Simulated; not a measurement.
# K4HgC2, PBE: a self-consistent calculation at fixed positions

Program: an electronic-structure code (development build), plane waves with its own PAW datasets. The cell is a known structure type with other elements put in, at an estimated volume. It was generated, and needn't be a real material.

## Input

Lengths are in Å, energies in eV and positions fractional. Keys for the starting density, mixing and convergence are left out.

```yaml
crystal:
  lattice:
    - [2.705903, 4.686762, 0.0]
    - [-2.705903, 4.686762, 0.0]
    - [0.0, -3.124505, 8.581335]
  atoms:
    - { symbol: K, position: [0.3891, 0.3891, 0.1673] }
    - { symbol: K, position: [0.6109, 0.6109, 0.8327] }
    - { symbol: Hg, position: [0.0, 0.0, 0.0] }
    - { symbol: C, position: [0.0883, 0.0883, 0.2649] }
    - { symbol: C, position: [0.9117, 0.9117, 0.7351] }
    - { symbol: K, position: [0.208, 0.208, 0.624] }
    - { symbol: K, position: [0.792, 0.792, 0.376] }
kpoints:
  mp_grid: { grid: [4, 4, 2], shift: [0.0, 0.0, 0.5] }
magnetization:
  spin_polarized: false
scf:
  occupations: { method: fermi_dirac, width: 0.0342 }
  lower_state_search: "off"
hamiltonian:
  pseudopotentials: { kind: paw }
  xc: pbe
basis:
  ecutwfc: 420
```

## Result

- Free energy: -20459.5555 eV per cell, -2922.7936 eV per atom (its zero depends on the PAW datasets)
- Energy extrapolated to zero smearing: -20459.5469 eV per cell
- Valence electrons: 64
- k-points at the start of the run: 10
- Spin: not polarised

Electrons near each atom are the smooth valence density's integral over a sphere (radii in Å: K 1.40, Hg 1.40, C 1.06). The spheres may overlap, only waves up to 11 Å⁻¹ are summed, and the values aren't ionic charges.

| Atom | Electrons |
|---|---|
| K 1 | 7.84 |
| K 2 | 7.84 |
| Hg 3 | 18.67 |
| C 4 | 3.24 |
| C 5 | 3.24 |
| K 6 | 7.83 |
| K 7 | 7.83 |

Long-wave Fourier components of the smooth valence density, as its integral over the cell times exp(-iG·r), in electrons:

| h k l | d, Å | Re | Im |
|---|---|---|---|
| 0 0 1 | 8.581 | 14.5 | 0.00 |
| 1 1 -1 | 4.611 | 15.2 | 0.00 |
| 0 1 0 | 4.611 | 15.2 | 0.00 |
| 1 0 0 | 4.611 | 15.2 | 0.00 |
| 1 1 0 | 4.404 | 9.73 | 0.00 |
| 0 1 -1 | 4.404 | 9.73 | 0.00 |
| 1 0 -1 | 4.404 | 9.73 | 0.00 |
| 0 0 2 | 4.291 | 2.79 | 0.00 |
| 1 1 -2 | 3.789 | 5.63 | 0.00 |
| 0 1 1 | 3.789 | 5.64 | 0.00 |
| 1 0 1 | 3.789 | 5.64 | 0.00 |
| 1 1 1 | 3.466 | 30.5 | 0.00 |
| 0 1 -2 | 3.466 | 30.5 | 0.00 |
| 1 0 -2 | 3.466 | 30.5 | 0.00 |

This state isn't known to be the ground state.
